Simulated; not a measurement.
# O3PrCr, PBE: a self-consistent calculation at fixed positions

Program: an electronic-structure code (development build), plane waves with its own PAW datasets. The cell matches entry 4124863 of the Crystallography Open Database, at 0.970 times its volume per atom.

## Input

Lengths are in Å, energies in eV and positions fractional. Keys for the starting density, mixing and convergence are left out.

```yaml
crystal:
  lattice:
    - [3.850931, 0.0, 0.0]
    - [0.0, 3.850931, 0.0]
    - [0.0, 0.0, 3.850931]
  atoms:
    - { symbol: O, position: [0.5, 0.5, 0.0] }
    - { symbol: O, position: [0.0, 0.5, 0.5] }
    - { symbol: O, position: [0.5, 0.0, 0.5] }
    - { symbol: Pr, position: [0.0, 0.0, 0.0] }
    - { symbol: Cr, position: [0.5, 0.5, 0.5] }
kpoints:
  mp_grid: { grid: [5, 5, 5], shift: [0.0, 0.0, 0.0] }
magnetization:
  spin_polarized: false
scf:
  occupations: { method: fermi_dirac }
  lower_state_search: "off"
hamiltonian:
  pseudopotentials: { kind: paw }
  xc: pbe
basis:
  ecutwfc: 420
```

## Result

- Free energy: -12019.0287 eV per cell, -2403.8057 eV per atom (its zero depends on the PAW datasets)
- Energy extrapolated to zero smearing: -12018.7636 eV per cell
- Valence electrons: 45
- k-points at the start of the run: 10
- Spin: not polarised

Electrons near each atom are the smooth valence density's integral over a sphere (radii in Å: O 0.95, Pr 1.40, Cr 1.40). The spheres may overlap, only waves up to 11 Å⁻¹ are summed, and the values aren't ionic charges.

| Atom | Electrons |
|---|---|
| O 1 | 5.72 |
| O 2 | 5.72 |
| O 3 | 5.72 |
| Pr 4 | 10.33 |
| Cr 5 | 14.72 |

Long-wave Fourier components of the smooth valence density, as the integral over the cell of the density times exp(-iG·r), in electrons:

| h k l | d, Å | Re | Im |
|---|---|---|---|
| 0 0 1 | 3.851 | -8.24 | 0.00 |
| 0 1 0 | 3.851 | -8.24 | 0.00 |
| 1 0 0 | 3.851 | -8.24 | 0.00 |
| 0 1 1 | 2.723 | 9.37 | 0.00 |
| 0 1 -1 | 2.723 | 9.37 | 0.00 |
| 1 0 1 | 2.723 | 9.37 | 0.00 |
| 1 0 -1 | 2.723 | 9.37 | 0.00 |
| 1 1 0 | 2.723 | 9.37 | 0.00 |
| 1 -1 0 | 2.723 | 9.37 | 0.00 |
| 1 1 1 | 2.223 | 6.31 | 0.00 |
| 1 1 -1 | 2.223 | 6.31 | 0.00 |
| 1 -1 1 | 2.223 | 6.31 | 0.00 |
| 1 -1 -1 | 2.223 | 6.31 | 0.00 |
| 0 0 2 | 1.925 | 17.0 | 0.00 |

This state isn't known to be the ground state. Spin polarisation was switched off, and a magnetic state may lie much lower.
